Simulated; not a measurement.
# Mg2In4S8Se, r2SCAN: a self-consistent calculation at fixed positions

Program: an electronic-structure code (development build), plane waves with its own PAW datasets. The cell is a crystal's, with a point defect. It was generated, and needn't be a real material.

## Input

Lengths are in Å, energies in eV and positions fractional. Keys for the starting density, mixing and convergence are left out.

```yaml
crystal:
  lattice:
    - [0.002792, 5.641447, 5.638932]
    - [5.638182, 0.001541, 5.640184]
    - [5.638634, 5.643149, 0.001089]
  atoms:
    - { symbol: Mg, position: [0.987758, 0.011337, 0.007734] }
    - { symbol: Mg, position: [0.26542, 0.230711, 0.269518] }
    - { symbol: In, position: [0.622996, 0.617952, 0.660296] }
    - { symbol: In, position: [0.115614, 0.620042, 0.62823] }
    - { symbol: In, position: [0.646973, 0.618122, 0.112231] }
    - { symbol: In, position: [0.608341, 0.142238, 0.628616] }
    - { symbol: S, position: [0.355702, 0.39014, 0.414846] }
    - { symbol: S, position: [0.406529, 0.884966, 0.865817] }
    - { symbol: S, position: [0.378825, 0.406579, 0.835696] }
    - { symbol: S, position: [0.880071, 0.357371, 0.878096] }
    - { symbol: S, position: [0.858464, 0.367686, 0.400038] }
    - { symbol: S, position: [0.894723, 0.859596, 0.872273] }
    - { symbol: S, position: [0.36767, 0.878947, 0.372746] }
    - { symbol: S, position: [0.908691, 0.895737, 0.38011] }
    - { symbol: Se, position: [0.243825, 0.841974, 0.211197] }
kpoints:
  mp_grid: { grid: [3, 3, 3], shift: [0.0, 0.0, 0.0] }
magnetization:
  spin_polarized: false
scf:
  occupations: { method: fermi_dirac }
  lower_state_search: "off"
hamiltonian:
  pseudopotentials: { kind: paw }
  xc: r2scan
total_charge: 1
basis:
  ecutwfc: 500
```

## Result

- Free energy: -39038.4413 eV per cell, -2602.5628 eV per atom (its zero depends on the PAW datasets)
- Energy extrapolated to zero smearing: -39038.3820 eV per cell
- Valence electrons: 135
- k-points at the start of the run: 14
- Spin: not polarised

Electrons near each atom are the smooth valence density's integral over a sphere (radii in Å: Mg 1.40, In 1.40, S 1.32, Se 1.40). The spheres may overlap, only waves up to 11 Å⁻¹ are summed, and the values aren't ionic charges.

| Atom | Electrons |
|---|---|
| Mg 1 | 9.08 |
| Mg 2 | 8.83 |
| In 3 | 11.22 |
| In 4 | 11.30 |
| In 5 | 11.21 |
| In 6 | 11.24 |
| S 7 | 5.33 |
| S 8 | 5.37 |
| S 9 | 5.27 |
| S 10 | 5.31 |
| S 11 | 5.19 |
| S 12 | 5.22 |
| S 13 | 5.46 |
| S 14 | 5.42 |
| Se 15 | 15.52 |

Long-wave Fourier components of the smooth valence density, as its integral over the cell times exp(-iG·r), in electrons:

| h k l | d, Å | Re | Im |
|---|---|---|---|
| 1 1 1 | 6.514 | -12.1 | -25.0 |
| 0 0 1 | 6.512 | -4.17 | -2.21 |
| 0 1 0 | 6.511 | 0.01 | 16.6 |
| 1 0 0 | 6.509 | -5.66 | -6.94 |
| 1 0 1 | 5.641 | -14.2 | -1.32 |
| 1 1 0 | 5.639 | 13.4 | -7.52 |
| 0 1 1 | 5.637 | 13.0 | -5.73 |
| 1 1 2 | 3.989 | 4.10 | 2.44 |
| 0 1 -1 | 3.988 | 6.84 | 17.7 |
| 2 1 1 | 3.988 | 3.03 | 1.85 |
| 1 2 1 | 3.987 | 23.1 | -9.89 |
| 1 -1 0 | 3.986 | 5.19 | -10.9 |
| 1 0 -1 | 3.986 | 28.0 | 5.84 |
| 2 1 2 | 3.402 | 12.9 | -6.84 |

This state isn't known to be the ground state.
